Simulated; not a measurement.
# ErB5Ni, a composed functional: a self-consistent calculation at fixed positions

Program: an electronic-structure code (development build), plane waves with its own PAW datasets. The cell is a crystal's, with a point defect. It was generated, and needn't be a real material.

## Input

Lengths are in Å, energies in eV and positions fractional. Keys for the starting density, mixing and convergence are left out.

```yaml
crystal:
  lattice:
    - [4.278964, -0.00698, 0.000464]
    - [-0.00698, 4.287913, 0.010884]
    - [0.000464, 0.010884, 4.292781]
  atoms:
    - { symbol: Er, position: [0.013191, 0.00462, 0.99948] }
    - { symbol: B, position: [0.502093, 0.498425, 0.198862] }
    - { symbol: B, position: [0.495928, 0.499685, 0.795021] }
    - { symbol: B, position: [0.212596, 0.497467, 0.501262] }
    - { symbol: Ni, position: [0.795261, 0.499141, 0.505925] }
    - { symbol: B, position: [0.500183, 0.204665, 0.487179] }
    - { symbol: B, position: [0.502676, 0.795393, 0.502267] }
kpoints:
  mp_grid: { grid: [4, 4, 4], shift: [0.5, 0.0, 0.5] }
magnetization:
  spin_polarized: false
scf:
  occupations: { method: fermi_dirac }
  lower_state_search: "off"
hamiltonian:
  pseudopotentials: { kind: paw }
  xc: { exchange: { slater: 0.41, rpbe: 0.59 }, correlation: pbe }
basis:
  ecutwfc: 420
```

## Result

- Free energy: -18533.0263 eV per cell, -2647.5752 eV per atom (its zero depends on the PAW datasets)
- Energy extrapolated to zero smearing: -18532.7327 eV per cell
- Valence electrons: 55
- k-points at the start of the run: 32
- Spin: not polarised

Electrons near each atom are the smooth valence density's integral over a sphere (radii in Å: Er 1.40, B 1.15, Ni 1.38). The spheres may overlap, only waves up to 11 Å⁻¹ are summed, and the values aren't ionic charges.

| Atom | Electrons |
|---|---|
| Er 1 | 19.83 |
| B 2 | 3.49 |
| B 3 | 3.55 |
| B 4 | 3.57 |
| Ni 5 | 19.41 |
| B 6 | 3.54 |
| B 7 | 3.51 |

Long-wave Fourier components of the smooth valence density, as its integral over the cell times exp(-iG·r), in electrons:

| h k l | d, Å | Re | Im |
|---|---|---|---|
| 0 0 1 | 4.293 | -3.06 | 0.54 |
| 0 1 0 | 4.288 | -3.17 | -0.65 |
| 1 0 0 | 4.279 | 13.9 | 11.5 |
| 0 1 1 | 3.041 | 27.8 | -0.86 |
| 1 -1 0 | 3.034 | 12.4 | -12.5 |
| 1 0 1 | 3.031 | 11.9 | -12.7 |
| 1 0 -1 | 3.030 | 12.8 | -13.3 |
| 0 1 -1 | 3.026 | 28.1 | 0.19 |
| 1 1 0 | 3.024 | 12.4 | -13.4 |
| 1 -1 -1 | 2.482 | 17.2 | 10.1 |
| 1 1 1 | 2.477 | 17.8 | 9.34 |
| 1 -1 1 | 2.474 | 17.7 | 10.0 |
| 1 1 -1 | 2.468 | 16.8 | 9.44 |
| 0 0 2 | 2.146 | 23.0 | -0.71 |

This state isn't known to be the ground state.
